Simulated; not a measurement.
# SrSnHGa, PBE: a self-consistent calculation at fixed positions

Program: an electronic-structure code (development build), plane waves with its own PAW datasets. The cell is strained, with displaced atoms. It was generated, and needn't be a real material.

## Input

Lengths are in Å, energies in eV and positions fractional. Keys for the starting density, mixing and convergence are left out.

```yaml
crystal:
  lattice:
    - [4.372067, -0.085923, 0.024731]
    - [-2.260445, 3.814953, 0.076796]
    - [0.028639, 0.119221, 4.972296]
  atoms:
    - { symbol: Sr, position: [0.99548, 0.993024, 0.000437] }
    - { symbol: Sn, position: [0.337719, 0.662397, 0.476559] }
    - { symbol: H, position: [0.670556, 0.33994, 0.938842] }
    - { symbol: Ga, position: [0.678528, 0.345159, 0.594435] }
kpoints:
  mp_grid: { grid: [5, 5, 4], shift: [0.0, 0.0, 0.5] }
magnetization:
  spin_polarized: false
scf:
  occupations: { method: fermi_dirac }
  lower_state_search: "off"
hamiltonian:
  pseudopotentials: { kind: paw }
  xc: pbe
basis:
  ecutwfc: 420
```

## Result

- Free energy: -13368.8526 eV per cell, -3342.2132 eV per atom (its zero depends on the PAW datasets)
- Energy extrapolated to zero smearing: -13368.8501 eV per cell
- Valence electrons: 38
- k-points at the start of the run: 50
- Spin: not polarised

Electrons near each atom are the smooth valence density's integral over a sphere (radii in Å: Sr 1.40, Sn 1.40, H 0.66, Ga 1.40). The spheres may overlap, only waves up to 11 Å⁻¹ are summed, and the values aren't ionic charges.

| Atom | Electrons |
|---|---|
| Sr 1 | 8.06 |
| Sn 2 | 12.50 |
| H 3 | 0.67 |
| Ga 4 | 12.32 |

Long-wave Fourier components of the smooth valence density, as its integral over the cell times exp(-iG·r), in electrons:

| h k l | d, Å | Re | Im |
|---|---|---|---|
| 0 0 1 | 4.968 | -12.4 | 4.89 |
| 1 -1 0 | 3.846 | -4.12 | -0.83 |
| 0 1 0 | 3.767 | -5.47 | -0.48 |
| 1 0 0 | 3.716 | -4.15 | 1.71 |
| 0 1 1 | 3.073 | 18.6 | -3.49 |
| 1 -1 -1 | 3.061 | 6.12 | 0.73 |
| 1 0 1 | 3.026 | 6.00 | -0.86 |
| 1 -1 1 | 3.022 | 17.5 | -3.48 |
| 0 1 -1 | 2.934 | 7.04 | 1.40 |
| 1 0 -1 | 2.928 | 17.3 | 2.40 |
| 0 0 2 | 2.484 | 13.5 | -5.18 |
| 1 -2 0 | 2.216 | 16.8 | -0.07 |
| 2 -1 0 | 2.185 | 16.5 | -0.99 |
| 1 1 0 | 2.141 | 16.0 | -0.92 |

This state isn't known to be the ground state.
